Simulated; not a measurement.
# TmAs, r2SCAN: a self-consistent calculation at fixed positions

Program: an electronic-structure code (development build), plane waves with its own PAW datasets. The cell matches entry 9008750 of the Crystallography Open Database, at 0.996 times its volume per atom.

## Input

Lengths are in Å, energies in eV and positions fractional. Keys for the starting density, mixing and convergence are left out.

```yaml
crystal:
  lattice:
    - [0.0, 2.851542, 2.851542]
    - [2.851542, 0.0, 2.851542]
    - [2.851542, 2.851542, 0.0]
  atoms:
    - { symbol: Tm, position: [0.0, 0.0, 0.0] }
    - { symbol: As, position: [0.5, 0.5, 0.5] }
kpoints:
  mp_grid: { grid: [6, 6, 6], shift: [0.0, 0.0, 0.0] }
magnetization:
  spin_polarized: false
scf:
  occupations: { method: fermi_dirac, width: 0.0359 }
hamiltonian:
  pseudopotentials: { kind: paw }
  xc: r2scan
basis:
  ecutwfc: 500
```

## Result

- Free energy: -17789.2856 eV per cell, -8894.6428 eV per atom (its zero depends on the PAW datasets)
- Energy extrapolated to zero smearing: -17789.2517 eV per cell
- Valence electrons: 38
- k-points at the start of the run: 112 (the crystal's symmetry wasn't imposed)
- Spin: not polarised

Electrons near each atom are the smooth valence density's integral over a sphere (radii in Å: Tm 1.40, As 1.40). The spheres may overlap, only waves up to 11 Å⁻¹ are summed, and the values aren't ionic charges.

| Atom | Electrons |
|---|---|
| Tm 1 | 20.83 |
| As 2 | 14.18 |

Long-wave Fourier components of the smooth valence density, as its integral over the cell times exp(-iG·r), in electrons:

| h k l | d, Å | Re | Im |
|---|---|---|---|
| 0 0 1 | 3.293 | 5.79 | 0.00 |
| 0 1 0 | 3.293 | 5.79 | 0.00 |
| 1 0 0 | 3.293 | 5.79 | 0.00 |
| 1 1 1 | 3.293 | 5.79 | 0.00 |
| 0 1 1 | 2.852 | 25.0 | 0.00 |
| 1 0 1 | 2.852 | 25.0 | 0.00 |
| 1 1 0 | 2.852 | 25.0 | 0.00 |
| 1 2 1 | 2.016 | 18.9 | 0.00 |
| 2 1 1 | 2.016 | 18.9 | 0.00 |
| 0 1 -1 | 2.016 | 18.9 | 0.00 |
| 1 0 -1 | 2.016 | 18.9 | 0.00 |
| 1 1 2 | 2.016 | 18.9 | 0.00 |
| 1 -1 0 | 2.016 | 18.9 | 0.00 |
| 0 1 2 | 1.720 | 3.87 | 0.00 |

This state isn't known to be the ground state.
